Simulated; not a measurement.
# AgCrSe2, BLYP: a self-consistent calculation at fixed positions

Program: an electronic-structure code (development build), plane waves with its own PAW datasets. The cell matches entry 9012117 of the Crystallography Open Database, at 0.989 times its volume per atom.

## Input

Lengths are in Å, energies in eV and positions fractional. Keys for the starting density, mixing and convergence are left out.

```yaml
crystal:
  lattice:
    - [1.833732, 3.176115, 0.0]
    - [-1.833732, 3.176115, 0.0]
    - [-1.833732, 1.058702, 7.044194]
  atoms:
    - { symbol: Ag, position: [0.1529, 0.6942, 0.4587] }
    - { symbol: Cr, position: [0.0, 0.0, 0.0] }
    - { symbol: Se, position: [0.2694, 0.4612, 0.8082] }
    - { symbol: Se, position: [0.7335, 0.533, 0.2005] }
kpoints:
  mp_grid: { grid: [6, 6, 3], shift: [0.0, 0.0, 0.5] }
magnetization:
  spin_polarized: false
scf:
  occupations: { method: gaussian, width: 0.1219 }
  lower_state_search: "off"
hamiltonian:
  pseudopotentials: { kind: paw }
  xc: blyp
basis:
  ecutwfc: 420
```

## Result

- Free energy: -21950.9174 eV per cell, -5487.7293 eV per atom (its zero depends on the PAW datasets)
- Energy extrapolated to zero smearing: -21950.8858 eV per cell
- Valence electrons: 65
- k-points at the start of the run: 34
- Spin: not polarised

Electrons near each atom are the smooth valence density's integral over a sphere (radii in Å: Ag 1.40, Cr 1.40, Se 1.40). The spheres may overlap, only waves up to 11 Å⁻¹ are summed, and the values aren't ionic charges.

| Atom | Electrons |
|---|---|
| Ag 1 | 18.02 |
| Cr 2 | 13.38 |
| Se 3 | 15.16 |
| Se 4 | 15.14 |

Long-wave Fourier components of the smooth valence density, as its integral over the cell times exp(-iG·r), in electrons:

| h k l | d, Å | Re | Im |
|---|---|---|---|
| 0 0 1 | 7.044 | 5.74 | -4.72 |
| 0 0 2 | 3.522 | 3.81 | 7.95 |
| 0 1 1 | 3.141 | 14.6 | -10.6 |
| 1 0 0 | 3.141 | 14.6 | -10.6 |
| 1 1 0 | 3.141 | 14.6 | 10.6 |
| 0 1 0 | 3.042 | -16.3 | 11.6 |
| 1 0 -1 | 3.042 | -16.3 | 11.6 |
| 1 1 1 | 3.042 | -16.3 | -11.6 |
| 0 1 2 | 2.722 | 18.1 | 6.90 |
| 1 0 1 | 2.722 | 18.1 | 6.90 |
| 1 1 -1 | 2.722 | 18.1 | -6.90 |
| 1 0 -2 | 2.539 | -1.04 | -11.5 |
| 0 1 -1 | 2.539 | -1.04 | -11.5 |
| 1 1 2 | 2.539 | -1.04 | 11.5 |

This state isn't known to be the ground state.
